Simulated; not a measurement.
# Ru6N2, r2SCAN: a self-consistent calculation at fixed positions

Program: an electronic-structure code (development build), plane waves with its own PAW datasets. The cell is a known structure type with other elements put in, at an estimated volume. It was generated, and needn't be a real material.

## Input

Lengths are in Å, energies in eV and positions fractional. Keys for the starting density, mixing and convergence are left out.

```yaml
crystal:
  lattice:
    - [4.93776944, 0.0, 0.0]
    - [-2.46888472, 4.27623712, 0.0]
    - [0.0, 0.0, 4.61408523]
  atoms:
    - { symbol: Ru, position: [0.0, 0.3333, 0.25] }
    - { symbol: Ru, position: [0.6667, 0.6667, 0.25] }
    - { symbol: Ru, position: [0.3333, 0.0, 0.25] }
    - { symbol: Ru, position: [0.6667, 0.0, 0.75] }
    - { symbol: Ru, position: [0.3333, 0.3333, 0.75] }
    - { symbol: Ru, position: [0.0, 0.6667, 0.75] }
    - { symbol: "N", position: [0.0, 0.0, 0.0] }
    - { symbol: "N", position: [0.3333, 0.6667, 0.5] }
kpoints:
  mp_grid: { grid: [4, 4, 4], shift: [0.0, 0.0, 0.0] }
magnetization:
  spin_polarized: false
scf:
  occupations: { method: fermi_dirac, width: 0.0348 }
  lower_state_search: "off"
hamiltonian:
  pseudopotentials: { kind: paw }
  xc: r2scan
basis:
  ecutwfc: 500
```

## Result

- Free energy: -36110.6862 eV per cell, -4513.8358 eV per atom (its zero depends on the PAW datasets)
- Energy extrapolated to zero smearing: -36110.6561 eV per cell
- Valence electrons: 106
- k-points at the start of the run: 24
- Spin: not polarised

Electrons near each atom are the smooth valence density's integral over a sphere (radii in Å: Ru 1.40, N 1.02). The spheres may overlap, only waves up to 11 Å⁻¹ are summed, and the values aren't ionic charges.

| Atom | Electrons |
|---|---|
| Ru 1 | 15.45 |
| Ru 2 | 15.45 |
| Ru 3 | 15.45 |
| Ru 4 | 15.45 |
| Ru 5 | 15.45 |
| Ru 6 | 15.45 |
| N 7 | 5.30 |
| N 8 | 5.30 |

Long-wave Fourier components of the smooth valence density, as its integral over the cell times exp(-iG·r), in electrons:

| h k l | d, Å | Re | Im |
|---|---|---|---|
| 0 1 0 | 4.276 | 1.97 | 3.40 |
| 1 0 0 | 4.276 | 1.97 | -3.40 |
| 1 -1 0 | 4.276 | 1.97 | 3.40 |
| 0 1 1 | 3.136 | 4.98 | -2.88 |
| 0 1 -1 | 3.136 | 4.98 | -2.88 |
| 1 0 1 | 3.136 | 4.98 | 2.88 |
| 1 0 -1 | 3.136 | 4.98 | 2.88 |
| 1 -1 1 | 3.136 | 4.99 | -2.88 |
| 1 -1 -1 | 3.136 | 4.99 | -2.88 |
| 1 1 0 | 2.469 | -17.9 | 0.00 |
| 1 -2 0 | 2.469 | -17.9 | 0.00 |
| 2 -1 0 | 2.469 | -17.9 | 0.00 |
| 0 0 2 | 2.307 | -37.8 | 0.00 |
| 1 1 1 | 2.177 | -34.2 | 0.00 |

This state isn't known to be the ground state.
